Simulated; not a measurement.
# La4Ge4Mg4, a composed functional: a self-consistent calculation at fixed positions

Program: an electronic-structure code (development build), plane waves with its own PAW datasets. The cell is a known structure type with other elements put in, then strained and with its atoms displaced. It was generated, and needn't be a real material.

## Input

Lengths are in Å, energies in eV and positions fractional. Keys for the starting density, mixing and convergence are left out.

```yaml
crystal:
  lattice:
    - [7.284592, 0.010226, 0.015128]
    - [0.005445, 3.835347, -0.002167]
    - [0.019884, -0.005349, 9.510562]
  atoms:
    - { symbol: La, position: [0.218595, 0.247429, 0.342743] }
    - { symbol: La, position: [0.281153, 0.744047, 0.84466] }
    - { symbol: La, position: [0.723566, 0.251644, 0.151829] }
    - { symbol: La, position: [0.774128, 0.744325, 0.652637] }
    - { symbol: Ge, position: [0.090681, 0.246751, 0.034514] }
    - { symbol: Ge, position: [0.410847, 0.757983, 0.538013] }
    - { symbol: Ge, position: [0.589275, 0.253795, 0.456839] }
    - { symbol: Ge, position: [0.902047, 0.756057, 0.966069] }
    - { symbol: Mg, position: [0.101558, 0.265823, 0.652291] }
    - { symbol: Mg, position: [0.408386, 0.744872, 0.146154] }
    - { symbol: Mg, position: [0.587477, 0.238999, 0.851425] }
    - { symbol: Mg, position: [0.89732, 0.755266, 0.355771] }
kpoints:
  mp_grid: { grid: [3, 5, 2], shift: [0.0, 0.5, 0.5] }
magnetization:
  spin_polarized: false
scf:
  occupations: { method: fermi_dirac, width: 0.056 }
  lower_state_search: "off"
hamiltonian:
  pseudopotentials: { kind: paw }
  xc: { exchange: r2scan, correlation: pbe }
basis:
  ecutwfc: 500
```

## Result

- Free energy: -49967.2219 eV per cell, -4163.9352 eV per atom (its zero depends on the PAW datasets)
- Energy extrapolated to zero smearing: -49967.1768 eV per cell
- Valence electrons: 140
- k-points at the start of the run: 15
- Spin: not polarised

Electrons near each atom are the smooth valence density's integral over a sphere (radii in Å: La 1.40, Ge 1.40, Mg 1.40). The spheres may overlap, only waves up to 11 Å⁻¹ are summed, and the values aren't ionic charges.

| Atom | Electrons |
|---|---|
| La 1 | 8.44 |
| La 2 | 8.48 |
| La 3 | 8.47 |
| La 4 | 8.45 |
| Ge 5 | 13.25 |
| Ge 6 | 13.25 |
| Ge 7 | 13.26 |
| Ge 8 | 13.24 |
| Mg 9 | 9.06 |
| Mg 10 | 9.07 |
| Mg 11 | 9.09 |
| Mg 12 | 9.08 |

Long-wave Fourier components of the smooth valence density, as its integral over the cell times exp(-iG·r), in electrons:

| h k l | d, Å | Re | Im |
|---|---|---|---|
| 0 0 1 | 9.511 | 0.48 | -0.13 |
| 1 0 0 | 7.285 | -1.41 | 0.47 |
| 1 0 1 | 5.795 | 21.4 | -0.20 |
| 1 0 -1 | 5.771 | 18.9 | 0.28 |
| 0 0 2 | 4.755 | 22.7 | 0.49 |
| 1 0 2 | 3.990 | -5.81 | 0.60 |
| 1 0 -2 | 3.974 | 6.66 | 1.67 |
| 0 1 0 | 3.835 | 0.32 | 0.02 |
| 2 0 0 | 3.642 | 8.47 | 0.41 |
| 0 1 -1 | 3.558 | 3.41 | -0.24 |
| 0 1 1 | 3.556 | -2.00 | -0.83 |
| 2 0 1 | 3.406 | 7.97 | 0.58 |
| 1 1 0 | 3.398 | -1.85 | 0.04 |
| 2 0 -1 | 3.397 | -7.67 | 0.40 |

This state isn't known to be the ground state.
